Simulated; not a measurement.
# TiCl2, a composed functional: a self-consistent calculation at fixed positions

Program: an electronic-structure code (development build), plane waves with its own PAW datasets. The cell is a known structure type with other elements put in, at an estimated volume. It was generated, and needn't be a real material.

## Input

Lengths are in Å, energies in eV and positions fractional. Keys for the starting density, mixing and convergence are left out.

```yaml
crystal:
  lattice:
    - [3.740656, 0.0, 0.0]
    - [-1.870328, 3.239503, 0.0]
    - [0.0, -2.159665, 5.909678]
  atoms:
    - { symbol: Ti, position: [0.0, 0.0, 0.0], spin: 1.0 }
    - { symbol: Cl, position: [0.25, 0.5, 0.75] }
    - { symbol: Cl, position: [0.75, 0.5, 0.25] }
kpoints:
  mp_grid: { grid: [6, 6, 3], shift: [0, 0, 0] }
magnetization:
  spin_polarized: true
scf:
  occupations: { method: fermi_dirac }
hamiltonian:
  pseudopotentials: { kind: paw }
  xc: { preset: r2scan0, exx: 0.085 }
basis:
  ecutwfc: 500
```

## Result

- Free energy: -4676.3471 eV per cell, -1558.7824 eV per atom (its zero depends on the PAW datasets)
- Energy extrapolated to zero smearing: -4676.3470 eV per cell
- Valence electrons: 26
- k-points at the start of the run: 34
- Spin: collinear
- Total spin moment of the cell: about 2.0 μB

Electrons near each atom are the smooth valence density's integral over a sphere (radii in Å: Ti 1.40, Cl 1.28). The spheres may overlap, only waves up to 11 Å⁻¹ are summed, and the values aren't ionic charges. The spin moments are the program's own, from other spheres that don't overlap.

| Atom | Electrons | Spin moment, μB |
|---|---|---|
| Ti 1 | 10.61 | 1.61 |
| Cl 2 | 6.26 | 0.01 |
| Cl 3 | 6.26 | 0.01 |

Long-wave Fourier components of the smooth valence density, as its integral over the cell times exp(-iG·r), in electrons:

| h k l | d, Å | Re | Im |
|---|---|---|---|
| 0 0 1 | 5.910 | 10.2 | 0.00 |
| 1 0 0 | 3.187 | 7.56 | 0.00 |
| 1 -1 0 | 3.187 | 7.56 | 0.00 |
| 0 1 -1 | 3.187 | 7.56 | 0.00 |
| 0 1 0 | 3.043 | 0.21 | 0.00 |
| 1 0 -1 | 3.043 | 0.21 | 0.00 |
| 1 -1 1 | 3.043 | 0.21 | 0.00 |
| 0 0 2 | 2.955 | 0.46 | 0.00 |
| 0 1 -2 | 2.615 | 12.2 | 0.00 |
| 1 0 1 | 2.615 | 12.2 | 0.00 |
| 1 -1 -1 | 2.615 | 12.2 | 0.00 |
| 1 -1 2 | 2.392 | 6.00 | 0.00 |
| 0 1 1 | 2.392 | 6.00 | 0.00 |
| 1 0 -2 | 2.392 | 6.00 | 0.00 |

This state isn't known to be the ground state.
